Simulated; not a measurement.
# B2ErIr3, PBE: a self-consistent calculation at fixed positions

Program: an electronic-structure code (development build), plane waves with its own PAW datasets. The cell is a known structure type with other elements put in, then strained and with its atoms displaced. It was generated, and needn't be a real material.

## Input

Lengths are in Å, energies in eV and positions fractional. Keys for the starting density, mixing and convergence are left out.

```yaml
crystal:
  lattice:
    - [5.338496, 0.001387, -0.032033]
    - [-2.668047, 4.437529, 0.012323]
    - [-0.01845, -0.002456, 3.050404]
  atoms:
    - { symbol: B, position: [0.325155, 0.645072, 0.004701] }
    - { symbol: B, position: [0.654107, 0.309533, 0.04184] }
    - { symbol: Er, position: [0.992868, 0.007019, 0.96194] }
    - { symbol: Ir, position: [0.521016, 0.002466, 0.521385] }
    - { symbol: Ir, position: [0.486997, 0.482693, 0.450302] }
    - { symbol: Ir, position: [0.980604, 0.478585, 0.508215] }
kpoints:
  mp_grid: { grid: [4, 4, 6], shift: [0.5, 0.0, 0.0] }
magnetization:
  spin_polarized: false
scf:
  occupations: { method: gaussian, width: 0.1424 }
  lower_state_search: "off"
hamiltonian:
  pseudopotentials: { kind: paw }
  xc: pbe
basis:
  ecutwfc: 420
```

## Result

- Free energy: -48205.3645 eV per cell, -8034.2274 eV per atom (its zero depends on the PAW datasets)
- Energy extrapolated to zero smearing: -48205.2416 eV per cell
- Valence electrons: 79
- k-points at the start of the run: 48
- Spin: not polarised

Electrons near each atom are the smooth valence density's integral over a sphere (radii in Å: B 1.15, Er 1.40, Ir 1.40). The spheres may overlap, only waves up to 11 Å⁻¹ are summed, and the values aren't ionic charges.

| Atom | Electrons |
|---|---|
| B 1 | 3.44 |
| B 2 | 3.77 |
| Er 3 | 20.29 |
| Ir 4 | 16.81 |
| Ir 5 | 16.70 |
| Ir 6 | 16.69 |

Long-wave Fourier components of the smooth valence density, as its integral over the cell times exp(-iG·r), in electrons:

| h k l | d, Å | Re | Im |
|---|---|---|---|
| 1 0 0 | 4.576 | 2.52 | 2.97 |
| 1 -1 0 | 4.574 | 2.57 | 3.13 |
| 0 1 0 | 4.438 | 2.80 | -4.51 |
| 0 0 1 | 3.050 | -12.6 | 1.79 |
| 2 -1 0 | 2.669 | 6.37 | -1.84 |
| 1 1 0 | 2.588 | 6.74 | 1.16 |
| 1 -2 0 | 2.587 | 6.39 | 2.01 |
| 1 0 -1 | 2.551 | 19.6 | -6.15 |
| 1 -1 -1 | 2.549 | 20.7 | 1.25 |
| 1 -1 1 | 2.527 | 19.2 | -0.50 |
| 1 0 1 | 2.525 | 18.7 | 4.13 |
| 0 1 -1 | 2.516 | 19.4 | -4.98 |
| 0 1 1 | 2.512 | 18.8 | 7.77 |
| 2 0 0 | 2.288 | 31.7 | 1.97 |

This state isn't known to be the ground state.
